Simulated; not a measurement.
# Be2Pr2Sb2, PBE: a self-consistent calculation at fixed positions

Program: an electronic-structure code (development build), plane waves with its own PAW datasets. The cell is a known structure type with other elements put in, then strained and with its atoms displaced. It was generated, and needn't be a real material.

## Input

Lengths are in Å, energies in eV and positions fractional. Keys for the starting density, mixing and convergence are left out.

```yaml
crystal:
  lattice:
    - [4.640778, 0.008543, -0.049001]
    - [-2.31299, 3.973364, -0.032002]
    - [-0.079494, -0.105845, 7.431995]
  atoms:
    - { symbol: Be, position: [0.336477, 0.714945, 0.028188] }
    - { symbol: Be, position: [0.686891, 0.309237, 0.508039] }
    - { symbol: Pr, position: [0.998283, 0.9913, 0.148125] }
    - { symbol: Pr, position: [0.936681, 0.949659, 0.661199] }
    - { symbol: Sb, position: [0.323457, 0.649309, 0.427566] }
    - { symbol: Sb, position: [0.619997, 0.340397, 0.89416] }
kpoints:
  mp_grid: { grid: [5, 5, 3], shift: [0.5, 0.5, 0.5] }
magnetization:
  spin_polarized: false
scf:
  occupations: { method: fermi_dirac }
  lower_state_search: "off"
hamiltonian:
  pseudopotentials: { kind: paw }
  xc: pbe
basis:
  ecutwfc: 420
```

## Result

- Free energy: -27023.6765 eV per cell, -4503.9461 eV per atom (its zero depends on the PAW datasets)
- Energy extrapolated to zero smearing: -27023.2525 eV per cell
- Valence electrons: 60
- k-points at the start of the run: 38
- Spin: not polarised

Electrons near each atom are the smooth valence density's integral over a sphere (radii in Å: Be 1.31, Pr 1.40, Sb 1.40). The spheres may overlap, only waves up to 11 Å⁻¹ are summed, and the values aren't ionic charges.

| Atom | Electrons |
|---|---|
| Be 1 | 1.65 |
| Be 2 | 1.67 |
| Pr 3 | 10.51 |
| Pr 4 | 10.57 |
| Sb 5 | 13.20 |
| Sb 6 | 13.21 |

Long-wave Fourier components of the smooth valence density, as its integral over the cell times exp(-iG·r), in electrons:

| h k l | d, Å | Re | Im |
|---|---|---|---|
| 0 0 1 | 7.428 | -0.77 | 2.72 |
| 1 0 0 | 4.013 | 1.42 | 0.94 |
| 1 -1 0 | 4.002 | 7.18 | -0.74 |
| 0 1 0 | 3.976 | 2.35 | 2.56 |
| 0 0 2 | 3.714 | 5.38 | 4.33 |
| 1 0 -1 | 3.580 | 9.60 | 13.4 |
| 0 1 -1 | 3.548 | -5.62 | -12.7 |
| 1 -1 -1 | 3.529 | -6.28 | -16.6 |
| 1 -1 1 | 3.518 | 12.6 | -14.0 |
| 1 0 1 | 3.484 | -11.6 | 8.01 |
| 0 1 1 | 3.465 | 9.22 | -13.9 |
| 1 0 -2 | 2.772 | -9.47 | 13.5 |
| 0 1 -2 | 2.754 | -10.8 | 18.6 |
| 1 -1 -2 | 2.728 | -8.91 | 15.5 |

This state isn't known to be the ground state.
